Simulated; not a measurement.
# Sr2NiFeO6, LDA +U: a self-consistent calculation at fixed positions

Program: an electronic-structure code (development build), plane waves with its own PAW datasets. The cell is a known structure type with other elements put in, at an estimated volume. It was generated, and needn't be a real material.

## Input

Lengths are in Å, energies in eV and positions fractional. Keys for the starting density, mixing and convergence are left out.

```yaml
crystal:
  lattice:
    - [0.0, 5.48631394, 0.0]
    - [5.48631394, 0.0, 0.0]
    - [2.74315747, 2.74315747, -3.89241932]
  atoms:
    - { symbol: Sr, position: [0.75, 0.25, 0.5] }
    - { symbol: Sr, position: [0.25, 0.75, 0.5] }
    - { symbol: Ni, position: [0.5, 0.5, 0.0], spin: 2.0 }
    - { symbol: Fe, position: [0.0, 0.0, 0.0], spin: -4.0 }
    - { symbol: O, position: [0.235, 0.235, 0.53] }
    - { symbol: O, position: [0.765, 0.765, 0.47] }
    - { symbol: O, position: [0.248, 0.248, 0.0] }
    - { symbol: O, position: [0.248, 0.752, 0.0] }
    - { symbol: O, position: [0.752, 0.752, 0.0] }
    - { symbol: O, position: [0.752, 0.248, 0.0] }
kpoints:
  mp_grid: { grid: [4, 4, 5], shift: [0.0, 0.0, 0.5] }
magnetization:
  spin_polarized: true
scf:
  occupations: { method: fermi_dirac }
hamiltonian:
  pseudopotentials: { kind: paw }
  xc: lda
  hubbard:
    projectors: all-electron-ortho-atomic
    sites:
      - { species: Fe, l: d, u_eff: 1.42 }
      - { species: Ni, l: d, u_eff: 2.03 }
      - { species: O, l: p, u_eff: 0.0 }
    v: [{ species: [Fe, O], l: [d, p], v: 1.48, r_cut: 2.195 }]
basis:
  ecutwfc: 420
```

## Result

- Free energy: -20416.5473 eV per cell, -2041.6547 eV per atom (its zero depends on the PAW datasets)
- Energy extrapolated to zero smearing: -20416.4608 eV per cell
- Valence electrons: 90
- k-points at the start of the run: 27
- Spin: collinear
- Total spin moment of the cell: about -5.3 μB

Electrons near each atom are the smooth valence density's integral over a sphere (radii in Å: Sr 1.40, Ni 1.38, Fe 1.40, O 0.95). The spheres may overlap, only waves up to 11 Å⁻¹ are summed, and the values aren't ionic charges. The spin moments are the program's own, from other spheres that don't overlap.

| Atom | Electrons | Spin moment, μB |
|---|---|---|
| Sr 1 | 8.04 | -0.01 |
| Sr 2 | 8.04 | -0.01 |
| Ni 3 | 18.12 | -1.34 |
| Fe 4 | 17.06 | -2.25 |
| O 5 | 5.61 | -0.24 |
| O 6 | 5.61 | -0.24 |
| O 7 | 5.59 | -0.18 |
| O 8 | 5.59 | -0.18 |
| O 9 | 5.59 | -0.18 |
| O 10 | 5.59 | -0.18 |

Long-wave Fourier components of the smooth valence density, as its integral over the cell times exp(-iG·r), in electrons:

| h k l | d, Å | Re | Im |
|---|---|---|---|
| 1 0 1 | 4.484 | -0.91 | 0.00 |
| 0 1 0 | 4.484 | -0.91 | 0.00 |
| 0 1 1 | 4.484 | -0.91 | 0.00 |
| 1 0 0 | 4.484 | -0.91 | 0.00 |
| 0 0 1 | 3.892 | 25.7 | 0.00 |
| 1 1 1 | 3.879 | 25.5 | 0.00 |
| 1 -1 0 | 3.879 | 25.5 | 0.00 |
| 1 1 2 | 2.748 | 23.5 | 0.00 |
| 1 -1 1 | 2.748 | 23.5 | 0.00 |
| 1 1 0 | 2.748 | 23.5 | 0.00 |
| 1 -1 -1 | 2.748 | 23.5 | 0.00 |
| 0 2 1 | 2.743 | 23.3 | 0.00 |
| 2 0 1 | 2.743 | 23.3 | 0.00 |
| 1 0 2 | 2.346 | -4.08 | 0.00 |

This state isn't known to be the ground state.
